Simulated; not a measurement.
# Br4Ga2Zr4, r2SCAN: a self-consistent calculation at fixed positions

Program: an electronic-structure code (development build), plane waves with its own PAW datasets. The cell is a known structure type with other elements put in, at an estimated volume. It was generated, and needn't be a real material.

## Input

Lengths are in Å, energies in eV and positions fractional. Keys for the starting density, mixing and convergence are left out.

```yaml
crystal:
  lattice:
    - [7.986182, 0.0, 0.0]
    - [0.0, 7.986182, 0.0]
    - [0.0, 0.0, 3.859214]
  atoms:
    - { symbol: Br, position: [0.374, 0.874, 0.0] }
    - { symbol: Br, position: [0.126, 0.374, 0.0] }
    - { symbol: Br, position: [0.626, 0.126, 0.0] }
    - { symbol: Br, position: [0.874, 0.626, 0.0] }
    - { symbol: Ga, position: [0.0, 0.0, 0.0] }
    - { symbol: Ga, position: [0.5, 0.5, 0.0] }
    - { symbol: Zr, position: [0.169, 0.669, 0.5] }
    - { symbol: Zr, position: [0.331, 0.169, 0.5] }
    - { symbol: Zr, position: [0.831, 0.331, 0.5] }
    - { symbol: Zr, position: [0.669, 0.831, 0.5] }
kpoints:
  mp_grid: { grid: [3, 3, 5], shift: [0.0, 0.0, 0.5] }
magnetization:
  spin_polarized: false
scf:
  occupations: { method: fermi_dirac }
  lower_state_search: "off"
hamiltonian:
  pseudopotentials: { kind: paw }
  xc: r2scan
basis:
  ecutwfc: 500
```

## Result

- Free energy: -35530.2604 eV per cell, -3553.0260 eV per atom (its zero depends on the PAW datasets)
- Energy extrapolated to zero smearing: -35530.0749 eV per cell
- Valence electrons: 102
- k-points at the start of the run: 9
- Spin: not polarised

Electrons near each atom are the smooth valence density's integral over a sphere (radii in Å: Br 1.40, Ga 1.40, Zr 1.40). The spheres may overlap, only waves up to 11 Å⁻¹ are summed, and the values aren't ionic charges.

| Atom | Electrons |
|---|---|
| Br 1 | 6.18 |
| Br 2 | 6.18 |
| Br 3 | 6.18 |
| Br 4 | 6.18 |
| Ga 5 | 11.70 |
| Ga 6 | 11.70 |
| Zr 7 | 9.76 |
| Zr 8 | 9.76 |
| Zr 9 | 9.76 |
| Zr 10 | 9.76 |

Long-wave Fourier components of the smooth valence density, as its integral over the cell times exp(-iG·r), in electrons:

| h k l | d, Å | Re | Im |
|---|---|---|---|
| 1 1 0 | 5.647 | 3.66 | 0.00 |
| 1 -1 0 | 5.647 | 3.66 | 0.00 |
| 0 2 0 | 3.993 | 4.64 | 0.00 |
| 2 0 0 | 3.993 | 4.64 | 0.00 |
| 0 0 1 | 3.859 | 6.52 | 0.00 |
| 1 2 0 | 3.571 | -10.3 | 0.00 |
| 1 -2 0 | 3.571 | 10.3 | 0.00 |
| 2 1 0 | 3.571 | 10.3 | 0.00 |
| 2 -1 0 | 3.571 | -10.3 | 0.00 |
| 1 1 1 | 3.186 | 18.4 | 0.00 |
| 1 1 -1 | 3.186 | 18.4 | 0.00 |
| 1 -1 1 | 3.186 | 18.4 | 0.00 |
| 1 -1 -1 | 3.186 | 18.4 | 0.00 |
| 2 2 0 | 2.824 | 23.5 | 0.00 |

This state isn't known to be the ground state.
